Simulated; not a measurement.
# Cl3Y, Hartree-Fock: a self-consistent calculation at fixed positions

Program: an electronic-structure code (development build), plane waves with its own PAW datasets. The cell is a known structure type with other elements put in, at an estimated volume. It was generated, and needn't be a real material.

## Input

Lengths are in Å, energies in eV and positions fractional. Keys for the starting density, mixing and convergence are left out.

```yaml
crystal:
  lattice:
    - [4.719196, 0.0, 0.0]
    - [0.0, 4.719196, 0.0]
    - [0.0, 0.0, 4.719196]
  atoms:
    - { symbol: Cl, position: [0.0, 0.5, 0.5] }
    - { symbol: Cl, position: [0.5, 0.0, 0.5] }
    - { symbol: Cl, position: [0.5, 0.5, 0.0] }
    - { symbol: "Y", position: [0.0, 0.0, 0.0] }
kpoints:
  mp_grid: { grid: [2, 2, 2], shift: [0, 0, 0] }
magnetization:
  spin_polarized: false
scf:
  occupations: { method: cold, width: 0.1473 }
hamiltonian:
  pseudopotentials: { kind: paw }
  xc: hf
basis:
  ecutwfc: 420
```

## Result

The hybrid ran on the mesh above. Its free energy and density were then corrected to a 4×4×4 mesh, by adding the change that a PBE run showed between the two meshes.

- Free energy: -7006.6734 eV per cell, -1751.6683 eV per atom (its zero depends on the PAW datasets)
- Valence electrons: 32
- k-points at the start of the run: 4
- Spin: not polarised

Electrons near each atom are the smooth valence density's integral over a sphere (radii in Å: Cl 1.28, Y 1.40). The spheres may overlap, only waves up to 11 Å⁻¹ are summed, and the values aren't ionic charges.

| Atom | Electrons |
|---|---|
| Cl 1 | 6.25 |
| Cl 2 | 6.25 |
| Cl 3 | 6.25 |
| Y 4 | 8.10 |

Long-wave Fourier components of the smooth valence density, as its integral over the cell times exp(-iG·r), in electrons:

| h k l | d, Å | Re | Im |
|---|---|---|---|
| 0 0 1 | 4.719 | 1.53 | 0.00 |
| 0 1 0 | 4.719 | 1.53 | 0.00 |
| 1 0 0 | 4.719 | 1.53 | 0.00 |
| 0 1 1 | 3.337 | 1.46 | 0.00 |
| 0 1 -1 | 3.337 | 1.46 | 0.00 |
| 1 0 1 | 3.337 | 1.46 | 0.00 |
| 1 0 -1 | 3.337 | 1.46 | 0.00 |
| 1 1 0 | 3.337 | 1.46 | 0.00 |
| 1 -1 0 | 3.337 | 1.46 | 0.00 |
| 1 1 1 | 2.725 | 13.7 | 0.00 |
| 1 1 -1 | 2.725 | 13.7 | 0.00 |
| 1 -1 1 | 2.725 | 13.7 | 0.00 |
| 1 -1 -1 | 2.725 | 13.7 | 0.00 |
| 0 0 2 | 2.360 | 10.5 | 0.00 |

This state isn't known to be the ground state.
